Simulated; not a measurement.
# Cs2Ba6Hf2Zn2, PBEsol: a self-consistent calculation at fixed positions

Program: an electronic-structure code (development build), plane waves with its own PAW datasets. The cell is a known structure type with other elements put in, at an estimated volume. It was generated, and needn't be a real material.

## Input

Lengths are in Å, energies in eV and positions fractional. Keys for the starting density, mixing and convergence are left out.

```yaml
crystal:
  lattice:
    - [4.342188, 0.0, 0.0]
    - [2.171094, -8.255221, 0.0]
    - [0.0, 0.0, -11.467252]
  atoms:
    - { symbol: Cs, position: [0.74084, 0.51832, 0.75] }
    - { symbol: Cs, position: [0.25916, 0.48168, 0.25] }
    - { symbol: Ba, position: [0.05454, 0.89092, 0.75] }
    - { symbol: Ba, position: [0.94546, 0.10908, 0.25] }
    - { symbol: Hf, position: [0.0, 0.0, 0.0] }
    - { symbol: Hf, position: [0.0, 0.0, 0.5] }
    - { symbol: Ba, position: [0.38086, 0.23828, 0.94094] }
    - { symbol: Ba, position: [0.61914, 0.76172, 0.44094] }
    - { symbol: Ba, position: [0.61914, 0.76172, 0.05906] }
    - { symbol: Ba, position: [0.38086, 0.23828, 0.55906] }
    - { symbol: Zn, position: [0.45975, 0.0805, 0.75] }
    - { symbol: Zn, position: [0.54025, 0.9195, 0.25] }
kpoints:
  mp_grid: { grid: [4, 2, 2], shift: [0.5, 0.0, 0.0] }
magnetization:
  spin_polarized: false
scf:
  occupations: { method: fermi_dirac }
  lower_state_search: "off"
hamiltonian:
  pseudopotentials: { kind: paw }
  xc: pbesol
basis:
  ecutwfc: 420
```

## Result

- Free energy: -84092.0940 eV per cell, -7007.6745 eV per atom (its zero depends on the PAW datasets)
- Energy extrapolated to zero smearing: -84091.8546 eV per cell
- Valence electrons: 154
- k-points at the start of the run: 8
- Spin: not polarised

Electrons near each atom are the smooth valence density's integral over a sphere (radii in Å: Cs 1.40, Ba 1.40, Hf 1.40, Zn 1.40). The spheres may overlap, only waves up to 11 Å⁻¹ are summed, and the values aren't ionic charges.

| Atom | Electrons |
|---|---|
| Cs 1 | 6.69 |
| Cs 2 | 6.69 |
| Ba 3 | 7.64 |
| Ba 4 | 7.64 |
| Hf 5 | 24.19 |
| Hf 6 | 24.19 |
| Ba 7 | 7.60 |
| Ba 8 | 7.60 |
| Ba 9 | 7.60 |
| Ba 10 | 7.60 |
| Zn 11 | 11.65 |
| Zn 12 | 11.65 |

Long-wave Fourier components of the smooth valence density, as its integral over the cell times exp(-iG·r), in electrons:

| h k l | d, Å | Re | Im |
|---|---|---|---|
| 0 1 0 | 8.255 | 69.8 | 0.00 |
| 0 1 1 | 6.700 | 10.6 | 0.00 |
| 0 1 -1 | 6.700 | -10.6 | 0.00 |
| 0 0 2 | 5.734 | 18.6 | 0.00 |
| 0 1 2 | 4.709 | 27.9 | 0.00 |
| 0 1 -2 | 4.709 | 27.9 | 0.00 |
| 1 0 0 | 4.199 | 16.2 | 0.00 |
| 1 1 0 | 4.199 | 16.2 | 0.00 |
| 0 2 0 | 4.128 | 41.6 | 0.00 |
| 1 0 1 | 3.943 | 4.32 | 0.00 |
| 1 0 -1 | 3.943 | -4.32 | 0.00 |
| 1 1 1 | 3.943 | -4.32 | 0.00 |
| 1 1 -1 | 3.943 | 4.32 | 0.00 |
| 0 2 1 | 3.884 | 9.48 | 0.00 |

This state isn't known to be the ground state.
